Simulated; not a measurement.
# La4Cu4Mg2, a composed functional: a self-consistent calculation at fixed positions

Program: an electronic-structure code (development build), plane waves with its own PAW datasets. The cell is a known structure type with other elements put in, then strained and with its atoms displaced. It was generated, and needn't be a real material.

## Input

Lengths are in Å, energies in eV and positions fractional. Keys for the starting density, mixing and convergence are left out.

```yaml
crystal:
  lattice:
    - [8.134252, -0.089122, -0.068499]
    - [-0.089122, 7.862351, -0.107974]
    - [-0.033599, -0.052963, 3.858641]
  atoms:
    - { symbol: La, position: [0.17163, 0.673418, 0.521663] }
    - { symbol: La, position: [0.318348, 0.177483, 0.503965] }
    - { symbol: La, position: [0.812748, 0.316845, 0.510438] }
    - { symbol: La, position: [0.682282, 0.841824, 0.459096] }
    - { symbol: Cu, position: [0.363542, 0.871238, 0.993431] }
    - { symbol: Cu, position: [0.132237, 0.370035, 0.025437] }
    - { symbol: Cu, position: [0.616238, 0.095753, 0.990525] }
    - { symbol: Cu, position: [0.865264, 0.623902, 0.018799] }
    - { symbol: Mg, position: [0.011543, 0.996338, 0.001398] }
    - { symbol: Mg, position: [0.503969, 0.478453, 0.019368] }
kpoints:
  mp_grid: { grid: [1, 1, 3], shift: [0, 0, 0] }
magnetization:
  spin_polarized: false
scf:
  occupations: { method: fermi_dirac, width: 0.1281 }
hamiltonian:
  pseudopotentials: { kind: paw }
  xc: { preset: r2scan0, exx: 0.216 }
basis:
  ecutwfc: 500
```

## Result

The hybrid ran on the mesh above. Its free energy and density were then corrected to a 3×3×5 mesh, by adding the change that an r2SCAN run showed between the two meshes.

- Free energy: -55429.6558 eV per cell, -5542.9656 eV per atom (its zero depends on the PAW datasets)
- Valence electrons: 140
- k-points at the start of the run: 2
- Spin: not polarised

Electrons near each atom are the smooth valence density's integral over a sphere (radii in Å: La 1.40, Cu 1.40, Mg 1.40). The spheres may overlap, only waves up to 11 Å⁻¹ are summed, and the values aren't ionic charges.

| Atom | Electrons |
|---|---|
| La 1 | 8.18 |
| La 2 | 8.20 |
| La 3 | 8.17 |
| La 4 | 8.18 |
| Cu 5 | 18.54 |
| Cu 6 | 18.52 |
| Cu 7 | 18.61 |
| Cu 8 | 18.50 |
| Mg 9 | 8.91 |
| Mg 10 | 8.89 |

Long-wave Fourier components of the smooth valence density, as its integral over the cell times exp(-iG·r), in electrons:

| h k l | d, Å | Re | Im |
|---|---|---|---|
| 1 0 0 | 8.132 | -0.89 | -1.46 |
| 0 1 0 | 7.859 | 3.33 | 0.54 |
| 1 -1 0 | 5.716 | -21.7 | -0.64 |
| 1 1 0 | 5.588 | -25.7 | 0.96 |
| 2 0 0 | 4.066 | -3.50 | -2.43 |
| 0 2 0 | 3.929 | 6.79 | 3.79 |
| 0 0 1 | 3.857 | 57.6 | -4.05 |
| 2 -1 0 | 3.645 | 30.4 | -0.40 |
| 2 1 0 | 3.578 | -27.0 | -6.03 |
| 1 -2 0 | 3.570 | -34.3 | 6.89 |
| 1 0 -1 | 3.509 | -2.28 | 0.58 |
| 1 2 0 | 3.507 | 25.5 | 3.61 |
| 0 1 -1 | 3.501 | 1.33 | -2.12 |
| 1 0 1 | 3.462 | -0.33 | -3.91 |

This state isn't known to be the ground state.
